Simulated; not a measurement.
# Zr2Pd6Br6, a composed functional: a self-consistent calculation at fixed positions

Program: an electronic-structure code (development build), plane waves with its own PAW datasets. The cell is a slab in vacuum. It was generated, and needn't be a real material.

## Input

Lengths are in Å, energies in eV and positions fractional. Keys for the starting density, mixing and convergence are left out.

```yaml
crystal:
  lattice:
    - [9.16635, 0.0, 0.0]
    - [-0.057839, 7.977895, 0.0]
    - [0.0, 0.0, 20.37855222]
  atoms:
    - { symbol: Zr, position: [0.985952, 0.745911, 0.41871574] }
    - { symbol: Zr, position: [0.01931, 0.295959, 0.4171052] }
    - { symbol: Pd, position: [0.693965, 0.440728, 0.45853323] }
    - { symbol: Pd, position: [0.459156, 0.931279, 0.58289481] }
    - { symbol: Pd, position: [0.456126, 0.562061, 0.57873584] }
    - { symbol: Pd, position: [0.703796, 0.044131, 0.44914515] }
    - { symbol: Pd, position: [0.756957, 0.755591, 0.55318216] }
    - { symbol: Pd, position: [0.373496, 0.231268, 0.49468005] }
    - { symbol: Br, position: [0.208197, 0.957271, 0.5004489] }
    - { symbol: Br, position: [0.933934, 0.468247, 0.54065048] }
    - { symbol: Br, position: [0.947092, 0.01567, 0.52892173] }
    - { symbol: Br, position: [0.205001, 0.520778, 0.49711892] }
    - { symbol: Br, position: [0.495907, 0.765825, 0.46862804] }
    - { symbol: Br, position: [0.641008, 0.256326, 0.57542523] }
kpoints:
  mp_grid: { grid: [2, 3, 1], shift: [0.0, 0.0, 0.0] }
magnetization:
  spin_polarized: false
scf:
  occupations: { method: fermi_dirac }
  lower_state_search: "off"
hamiltonian:
  pseudopotentials: { kind: paw }
  xc: { exchange: r2scan, correlation: pbe }
efield:
  axis: 3
  dipole_correction: true
basis:
  ecutwfc: 500
```

## Result

- Free energy: -67042.6532 eV per cell, -4788.7609 eV per atom (its zero depends on the PAW datasets)
- Energy extrapolated to zero smearing: -67042.3748 eV per cell
- Valence electrons: 174
- k-points at the start of the run: 4
- Spin: not polarised

Electrons near each atom are the smooth valence density's integral over a sphere (radii in Å: Zr 1.40, Pd 1.40, Br 1.40). The spheres may overlap, only waves up to 11 Å⁻¹ are summed, and the values aren't ionic charges.

| Atom | Electrons |
|---|---|
| Zr 1 | 9.55 |
| Zr 2 | 9.58 |
| Pd 3 | 16.95 |
| Pd 4 | 16.98 |
| Pd 5 | 16.97 |
| Pd 6 | 16.93 |
| Pd 7 | 16.98 |
| Pd 8 | 17.00 |
| Br 9 | 6.13 |
| Br 10 | 6.11 |
| Br 11 | 6.11 |
| Br 12 | 6.13 |
| Br 13 | 6.04 |
| Br 14 | 6.01 |

Long-wave Fourier components of the smooth valence density, as its integral over the cell times exp(-iG·r), in electrons:

| h k l | d, Å | Re | Im |
|---|---|---|---|
| 0 0 1 | 20.379 | -160 | 5.55 |
| 0 0 2 | 10.189 | 124 | -9.16 |
| 1 0 0 | 9.166 | -28.8 | 25.4 |
| 1 0 1 | 8.359 | 30.8 | -43.9 |
| 1 0 -1 | 8.359 | 22.6 | -2.74 |
| 0 1 0 | 7.978 | -0.27 | 3.74 |
| 0 1 1 | 7.429 | -10.7 | -1.76 |
| 0 1 -1 | 7.429 | 11.1 | -2.54 |
| 1 0 2 | 6.814 | -28.1 | 50.8 |
| 1 0 -2 | 6.814 | -13.2 | -15.7 |
| 0 0 3 | 6.793 | -75.3 | 9.25 |
| 0 1 2 | 6.282 | 19.7 | -2.55 |
| 0 1 -2 | 6.282 | -19.6 | -1.79 |
| 1 -1 0 | 6.040 | 5.10 | 0.01 |

This state isn't known to be the ground state.
